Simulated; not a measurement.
# O4Cr4Cl4, BLYP: a self-consistent calculation at fixed positions

Program: an electronic-structure code (development build), plane waves with its own PAW datasets. The cell is a known structure type with other elements put in, then strained and with its atoms displaced. It was generated, and needn't be a real material.

## Input

Lengths are in Å, energies in eV and positions fractional. Keys for the starting density, mixing and convergence are left out.

```yaml
crystal:
  lattice:
    - [3.646186, -0.077001, -5.955201]
    - [-0.01128, 3.573006, 0.038918]
    - [3.499539, 0.05444, 5.868361]
  atoms:
    - { symbol: O, position: [0.995788, 0.948981, 0.997764] }
    - { symbol: O, position: [0.454309, 0.05268, 0.464398] }
    - { symbol: O, position: [0.248151, 0.435024, 0.270356] }
    - { symbol: O, position: [0.766908, 0.547385, 0.761261] }
    - { symbol: Cr, position: [0.396821, 0.56193, 0.585146], spin: 3.0 }
    - { symbol: Cr, position: [0.939379, 0.524364, 0.105487], spin: 3.0 }
    - { symbol: Cr, position: [0.400721, 0.00737, 0.20112], spin: 3.0 }
    - { symbol: Cr, position: [0.854691, 0.958997, 0.673228], spin: 3.0 }
    - { symbol: Cl, position: [0.160201, 0.491895, 0.767318] }
    - { symbol: Cl, position: [0.711196, 0.429568, 0.33329] }
    - { symbol: Cl, position: [0.088133, 0.027645, 0.410219] }
    - { symbol: Cl, position: [0.498422, 0.016289, 0.929747] }
kpoints:
  mp_grid: { grid: [3, 5, 3], shift: [0.5, 0.0, 0.0] }
magnetization:
  spin_polarized: true
scf:
  occupations: { method: fermi_dirac }
hamiltonian:
  pseudopotentials: { kind: paw }
  xc: blyp
basis:
  ecutwfc: 420
```

## Result

- Free energy: -20152.4619 eV per cell, -1679.3718 eV per atom (its zero depends on the PAW datasets)
- Energy extrapolated to zero smearing: -20152.3769 eV per cell
- Valence electrons: 108
- k-points at the start of the run: 23
- Spin: collinear
- Total spin moment of the cell: about 12.0 μB

Electrons near each atom are the smooth valence density's integral over a sphere (radii in Å: O 0.95, Cr 1.40, Cl 1.28). The spheres may overlap, only waves up to 11 Å⁻¹ are summed, and the values aren't ionic charges. The spin moments are the program's own, from other spheres that don't overlap.

| Atom | Electrons | Spin moment, μB |
|---|---|---|
| O 1 | 5.72 | -0.11 |
| O 2 | 5.83 | -0.10 |
| O 3 | 5.73 | -0.12 |
| O 4 | 5.71 | -0.09 |
| Cr 5 | 13.39 | 2.64 |
| Cr 6 | 13.76 | 2.26 |
| Cr 7 | 14.10 | 2.11 |
| Cr 8 | 13.63 | 2.29 |
| Cl 9 | 6.35 | 0.01 |
| Cl 10 | 6.35 | 0.05 |
| Cl 11 | 6.42 | 0.00 |
| Cl 12 | 6.38 | 0.02 |

Long-wave Fourier components of the smooth valence density, as its integral over the cell times exp(-iG·r), in electrons:

| h k l | d, Å | Re | Im |
|---|---|---|---|
| 1 0 0 | 6.181 | 0.93 | -4.26 |
| 0 0 1 | 6.049 | -4.98 | -3.10 |
| 1 0 -1 | 5.909 | 25.4 | 0.13 |
| 0 1 0 | 3.572 | 0.97 | 3.88 |
| 1 0 1 | 3.572 | 0.98 | 9.06 |
| 2 0 -1 | 3.486 | 11.3 | 4.09 |
| 1 0 -2 | 3.415 | -2.95 | 2.04 |
| 1 -1 0 | 3.115 | -2.80 | -3.18 |
| 2 0 0 | 3.091 | 9.99 | 29.0 |
| 1 -1 -1 | 3.087 | 2.16 | -28.6 |
| 0 1 1 | 3.084 | -7.65 | -0.99 |
| 1 1 0 | 3.071 | -8.84 | 3.68 |
| 0 1 -1 | 3.068 | 8.96 | 2.77 |
| 1 1 -1 | 3.028 | -3.74 | -19.7 |

This state isn't known to be the ground state.
